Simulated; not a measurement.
# Rh4As4, PBE: a self-consistent calculation at fixed positions

Program: an electronic-structure code (development build), plane waves with its own PAW datasets. The cell is a known structure type with other elements put in, at an estimated volume. It was generated, and needn't be a real material.

## Input

Lengths are in Å, energies in eV and positions fractional. Keys for the starting density, mixing and convergence are left out.

```yaml
crystal:
  lattice:
    - [6.04185738, 0.0, 0.0]
    - [0.0, 5.44786242, 0.0]
    - [0.0, 0.0, 3.55984678]
  atoms:
    - { symbol: Rh, position: [0.25, 0.0, 0.25], spin: 1, spin_axis: [-0.02411, -0.85106, 0.52452] }
    - { symbol: Rh, position: [0.75, 0.0, 0.75], spin: 1, spin_axis: [-0.28785, -0.42497, -0.85822] }
    - { symbol: Rh, position: [0.75, 0.5, 0.75], spin: 1, spin_axis: [0.47763, -0.29233, -0.8285] }
    - { symbol: Rh, position: [0.25, 0.5, 0.25], spin: 1, spin_axis: [0.43076, -0.59764, 0.67622] }
    - { symbol: As, position: [0.6, 0.25, 0.25] }
    - { symbol: As, position: [0.4, 0.75, 0.75] }
    - { symbol: As, position: [0.1, 0.25, 0.75] }
    - { symbol: As, position: [0.9, 0.75, 0.25] }
kpoints:
  mp_grid: { grid: [3, 4, 5], shift: [0.0, 0.5, 0.5] }
magnetization:
  noncollinear: true
  spin_orbit: false
scf:
  occupations: { method: fermi_dirac }
hamiltonian:
  pseudopotentials: { kind: paw }
  xc: pbe
basis:
  ecutwfc: 420
```

## Result

- Free energy: -45037.9777 eV per cell, -5629.7472 eV per atom (its zero depends on the PAW datasets)
- Energy extrapolated to zero smearing: -45037.8943 eV per cell
- Valence electrons: 128
- k-points at the start of the run: 18
- Spin: spinor wavefunctions, with every site's spin moment under 0.01 μB

Electrons near each atom are the smooth valence density's integral over a sphere (radii in Å: Rh 1.40, As 1.40). The spheres may overlap, only waves up to 11 Å⁻¹ are summed, and the values aren't ionic charges.

| Atom | Electrons |
|---|---|
| Rh 1 | 16.76 |
| Rh 2 | 16.76 |
| Rh 3 | 16.76 |
| Rh 4 | 16.76 |
| As 5 | 14.59 |
| As 6 | 14.59 |
| As 7 | 14.59 |
| As 8 | 14.59 |

Long-wave Fourier components of the smooth valence density, as the integral over the cell of the density times exp(-iG·r), in electrons:

| h k l | d, Å | Re | Im |
|---|---|---|---|
| 1 0 1 | 3.067 | -19.8 | 0.00 |
| 1 0 -1 | 3.067 | 19.8 | 0.00 |
| 2 0 0 | 3.021 | -30.6 | 0.00 |
| 0 2 0 | 2.724 | 2.06 | 0.00 |
| 1 1 1 | 2.673 | 29.8 | 0.00 |
| 1 1 -1 | 2.673 | -29.8 | 0.00 |
| 1 -1 1 | 2.673 | -29.8 | 0.00 |
| 1 -1 -1 | 2.673 | 29.8 | 0.00 |
| 2 1 0 | 2.642 | -34.8 | 0.00 |
| 2 -1 0 | 2.642 | 34.8 | 0.00 |
| 1 2 1 | 2.037 | -44.6 | 0.00 |
| 1 2 -1 | 2.037 | 44.6 | 0.00 |
| 1 -2 1 | 2.037 | -44.6 | 0.00 |
| 1 -2 -1 | 2.037 | 44.6 | 0.00 |

This state isn't known to be the ground state.
